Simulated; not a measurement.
# NaO2Rh, ωPBEh: a self-consistent calculation at fixed positions

Program: an electronic-structure code (development build), plane waves with its own PAW datasets. The cell matches entry 1540092 of the Crystallography Open Database, at 1.028 times its volume per atom.

## Input

Lengths are in Å, energies in eV and positions fractional. Keys for the starting density, mixing and convergence are left out.

```yaml
crystal:
  lattice:
    - [3.125267, 0.0, 0.0]
    - [-1.562634, 2.706564, 0.0]
    - [0.0, -1.804372, 5.222903]
  atoms:
    - { symbol: Na, position: [0.0, 0.0, 0.0], spin: 0.0 }
    - { symbol: O, position: [0.234, 0.468, 0.702], spin: 0.0 }
    - { symbol: O, position: [0.766, 0.532, 0.298], spin: 0.0 }
    - { symbol: Rh, position: [0.5, 0.0, 0.5], spin: 1.0 }
kpoints:
  mp_grid: { grid: [4, 4, 2], shift: [0, 0, 0] }
magnetization:
  spin_polarized: true
scf:
  occupations: { method: fermi_dirac, width: 0.097 }
hamiltonian:
  pseudopotentials: { kind: paw }
  xc: wpbeh
basis:
  ecutwfc: 420
```

## Result

The hybrid ran on the mesh above. Its free energy and density were then corrected to a 7×7×4 mesh, by adding the change that a PBE run showed between the two meshes.

- Free energy: -9024.7047 eV per cell, -2256.1762 eV per atom (its zero depends on the PAW datasets)
- Valence electrons: 38
- k-points at the start of the run: 14
- Spin: collinear, with every site's spin moment under 0.01 μB

Electrons near each atom are the smooth valence density's integral over a sphere (radii in Å: Na 1.40, O 0.95, Rh 1.40). The spheres may overlap, only waves up to 11 Å⁻¹ are summed, and the values aren't ionic charges.

| Atom | Electrons |
|---|---|
| Na 1 | 8.48 |
| O 2 | 5.70 |
| O 3 | 5.70 |
| Rh 4 | 16.45 |

Long-wave Fourier components of the smooth valence density, as its integral over the cell times exp(-iG·r), in electrons:

| h k l | d, Å | Re | Im |
|---|---|---|---|
| 0 0 1 | 5.223 | -9.61 | 0.00 |
| 1 0 0 | 2.667 | -2.41 | 0.00 |
| 1 -1 0 | 2.667 | -2.41 | 0.00 |
| 0 1 -1 | 2.667 | -2.41 | 0.00 |
| 0 0 2 | 2.611 | 8.85 | 0.00 |
| 1 0 -1 | 2.558 | 7.57 | 0.00 |
| 1 -1 1 | 2.558 | 7.57 | 0.00 |
| 0 1 0 | 2.558 | 7.57 | 0.00 |
| 1 0 1 | 2.227 | 19.9 | 0.00 |
| 1 -1 -1 | 2.227 | 19.9 | 0.00 |
| 0 1 -2 | 2.227 | 19.9 | 0.00 |
| 1 0 -2 | 2.048 | 1.40 | 0.00 |
| 1 -1 2 | 2.048 | 1.40 | 0.00 |
| 0 1 1 | 2.048 | 1.40 | 0.00 |

This state isn't known to be the ground state.
